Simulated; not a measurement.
# SbI, PBE: a self-consistent calculation at fixed positions

Program: an electronic-structure code (development build), plane waves with its own PAW datasets. The cell is a known structure type with other elements put in, then strained and with its atoms displaced. It was generated, and needn't be a real material.

## Input

Lengths are in Å, energies in eV and positions fractional. Keys for the starting density, mixing and convergence are left out.

```yaml
crystal:
  lattice:
    - [-0.006615, 3.163834, 3.127405]
    - [3.102651, -0.002165, 3.122956]
    - [3.11365, 3.170383, -0.013164]
  atoms:
    - { symbol: Sb, position: [0.024917, 0.957588, 0.972864] }
    - { symbol: I, position: [0.453122, 0.513166, 0.463784] }
kpoints:
  mp_grid: { grid: [5, 5, 5], shift: [0.0, 0.5, 0.5] }
magnetization:
  spin_polarized: false
scf:
  occupations: { method: fermi_dirac }
  lower_state_search: "off"
hamiltonian:
  pseudopotentials: { kind: paw }
  xc: pbe
basis:
  ecutwfc: 420
```

## Result

- Free energy: -13996.1658 eV per cell, -6998.0829 eV per atom (its zero depends on the PAW datasets)
- Energy extrapolated to zero smearing: -13996.1392 eV per cell
- Valence electrons: 32
- k-points at the start of the run: 63
- Spin: not polarised

Electrons near each atom are the smooth valence density's integral over a sphere (radii in Å: Sb 1.40, I 1.40). The spheres may overlap, only waves up to 11 Å⁻¹ are summed, and the values aren't ionic charges.

| Atom | Electrons |
|---|---|
| Sb 1 | 13.02 |
| I 2 | 15.04 |

Long-wave Fourier components of the smooth valence density, as its integral over the cell times exp(-iG·r), in electrons:

| h k l | d, Å | Re | Im |
|---|---|---|---|
| 0 0 1 | 3.634 | -1.28 | -0.89 |
| 1 0 0 | 3.624 | -1.06 | -4.91 |
| 0 1 0 | 3.617 | -1.74 | 3.60 |
| 1 1 1 | 3.614 | -0.73 | -2.10 |
| 1 0 1 | 3.168 | 18.4 | 5.40 |
| 1 1 0 | 3.132 | 19.3 | 3.20 |
| 0 1 1 | 3.111 | 18.5 | 5.35 |
| 0 1 -1 | 2.230 | 13.7 | -1.62 |
| 2 1 1 | 2.224 | 12.0 | 5.75 |
| 1 1 2 | 2.221 | 11.8 | 7.46 |
| 1 -1 0 | 2.218 | 12.9 | 0.00 |
| 1 0 -1 | 2.213 | 13.6 | -1.62 |
| 1 2 1 | 2.201 | 12.4 | 5.95 |
| 1 0 2 | 1.909 | 0.98 | -3.12 |

This state isn't known to be the ground state.
